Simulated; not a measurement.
# Y2InNbO6, r2SCAN: a self-consistent calculation at fixed positions

Program: an electronic-structure code (development build), plane waves with its own PAW datasets. The cell is a known structure type with other elements put in, then strained and with its atoms displaced. It was generated, and needn't be a real material.

## Input

Lengths are in Å, energies in eV and positions fractional. Keys for the starting density, mixing and convergence are left out.

```yaml
crystal:
  lattice:
    - [-2.851256, 2.847498, 4.007583]
    - [2.946765, -2.911986, 4.130001]
    - [2.839098, 2.899827, -4.053269]
  atoms:
    - { symbol: "Y", position: [0.246547, 0.75505, 0.496625] }
    - { symbol: "Y", position: [0.749993, 0.250558, 0.498885] }
    - { symbol: In, position: [0.999172, 0.995805, 3.0e-05] }
    - { symbol: Nb, position: [0.49198, 0.50205, 0.995058] }
    - { symbol: O, position: [0.242832, 0.288087, 0.0308] }
    - { symbol: O, position: [0.752791, 0.709385, 0.959226] }
    - { symbol: O, position: [0.202287, 0.233508, 0.498219] }
    - { symbol: O, position: [0.267473, 0.764604, 0.964922] }
    - { symbol: O, position: [0.800875, 0.766898, 0.493273] }
    - { symbol: O, position: [0.727759, 0.225921, 0.027256] }
kpoints:
  mp_grid: { grid: [4, 4, 5], shift: [0.0, 0.0, 0.0] }
magnetization:
  spin_polarized: false
scf:
  occupations: { method: tetrahedron }
  lower_state_search: "off"
hamiltonian:
  pseudopotentials: { kind: paw }
  xc: r2scan
basis:
  ecutwfc: 500
```

## Result

- Free energy: -21315.1157 eV per cell, -2131.5116 eV per atom (its zero depends on the PAW datasets)
- Valence electrons: 84
- k-points at the start of the run: 42
- Spin: not polarised

Electrons near each atom are the smooth valence density's integral over a sphere (radii in Å: Y 1.40, In 1.40, Nb 1.40, O 0.95). The spheres may overlap, only waves up to 11 Å⁻¹ are summed, and the values aren't ionic charges.

| Atom | Electrons |
|---|---|
| Y 1 | 8.61 |
| Y 2 | 8.60 |
| In 3 | 12.14 |
| Nb 4 | 11.80 |
| O 5 | 5.74 |
| O 6 | 5.75 |
| O 7 | 5.75 |
| O 8 | 5.75 |
| O 9 | 5.74 |
| O 10 | 5.72 |

Long-wave Fourier components of the smooth valence density, as its integral over the cell times exp(-iG·r), in electrons:

| h k l | d, Å | Re | Im |
|---|---|---|---|
| 0 1 0 | 4.771 | 0.45 | 0.40 |
| 0 1 -1 | 4.729 | 1.99 | 0.72 |
| 1 0 -1 | 4.660 | -3.78 | -0.01 |
| 1 0 0 | 4.659 | 2.96 | -0.46 |
| 1 -1 0 | 4.085 | 14.2 | 0.09 |
| 0 0 1 | 4.069 | 14.3 | 0.37 |
| 1 1 -1 | 4.067 | 12.9 | 0.58 |
| 0 2 -1 | 2.925 | 16.1 | -0.91 |
| 1 -1 -1 | 2.892 | 13.9 | 0.65 |
| 1 1 0 | 2.886 | 15.5 | 0.69 |
| 1 -1 1 | 2.873 | 15.1 | 0.97 |
| 1 1 -2 | 2.868 | 13.9 | 0.58 |
| 2 0 -1 | 2.842 | 13.8 | 0.25 |
| 1 -2 0 | 2.487 | -4.93 | -0.67 |

This state isn't known to be the ground state.
